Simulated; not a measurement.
# Ca2Tl2, a composed functional: a self-consistent calculation at fixed positions

Program: an electronic-structure code (development build), plane waves with its own PAW datasets. The cell is strained, with displaced atoms. It was generated, and needn't be a real material.

## Input

Lengths are in Å, energies in eV and positions fractional. Keys for the starting density, mixing and convergence are left out.

```yaml
crystal:
  lattice:
    - [3.779237, 0.005849, -3.775325]
    - [-0.001719, 3.787272, -0.007569]
    - [3.779581, -0.009288, 3.775669]
  atoms:
    - { symbol: Ca, position: [0.014746, 0.99329, 0.003504] }
    - { symbol: Ca, position: [0.463969, 0.974861, 0.484978] }
    - { symbol: Tl, position: [0.013737, 0.508618, 0.496667] }
    - { symbol: Tl, position: [0.392059, 0.483073, 0.991177] }
kpoints:
  mp_grid: { grid: [2, 3, 2], shift: [0, 0, 0] }
magnetization:
  spin_polarized: false
scf:
  occupations: { method: fermi_dirac, width: 0.0134 }
hamiltonian:
  pseudopotentials: { kind: paw }
  xc:
    exchange: pbe
    correlation: pbe
    exx: { coeff: 0.128, omega: 0.304 }
basis:
  ecutwfc: 420
```

## Result

The hybrid ran on the mesh above. Its free energy and density were then corrected to a 4×5×4 mesh, by adding the change that a PBE run showed between the two meshes.

- Free energy: -26527.0344 eV per cell, -6631.7586 eV per atom (its zero depends on the PAW datasets)
- Valence electrons: 46
- k-points at the start of the run: 8
- Spin: not polarised

Electrons near each atom are the smooth valence density's integral over a sphere (radii in Å: Ca 1.40, Tl 1.40). The spheres may overlap, only waves up to 11 Å⁻¹ are summed, and the values aren't ionic charges.

| Atom | Electrons |
|---|---|
| Ca 1 | 8.56 |
| Ca 2 | 8.46 |
| Tl 3 | 11.41 |
| Tl 4 | 11.46 |

Long-wave Fourier components of the smooth valence density, as its integral over the cell times exp(-iG·r), in electrons:

| h k l | d, Å | Re | Im |
|---|---|---|---|
| 0 0 1 | 5.342 | 0.03 | -0.56 |
| 1 0 0 | 5.342 | 2.47 | -10.0 |
| 0 1 0 | 3.787 | -3.95 | 0.88 |
| 1 0 1 | 3.779 | -2.13 | -3.89 |
| 1 0 -1 | 3.776 | -2.37 | -3.71 |
| 0 1 -1 | 3.095 | 0.01 | -0.91 |
| 1 1 0 | 3.093 | -1.61 | 3.56 |
| 1 -1 0 | 3.086 | -1.18 | 2.87 |
| 0 1 1 | 3.085 | 0.29 | -2.69 |
| 1 1 -1 | 2.679 | 20.2 | 4.34 |
| 1 -1 1 | 2.676 | 20.8 | 3.49 |
| 1 1 1 | 2.674 | 19.4 | 5.70 |
| 0 0 2 | 2.671 | 21.9 | 1.64 |
| 2 0 0 | 2.671 | 16.6 | 6.08 |

This state isn't known to be the ground state.
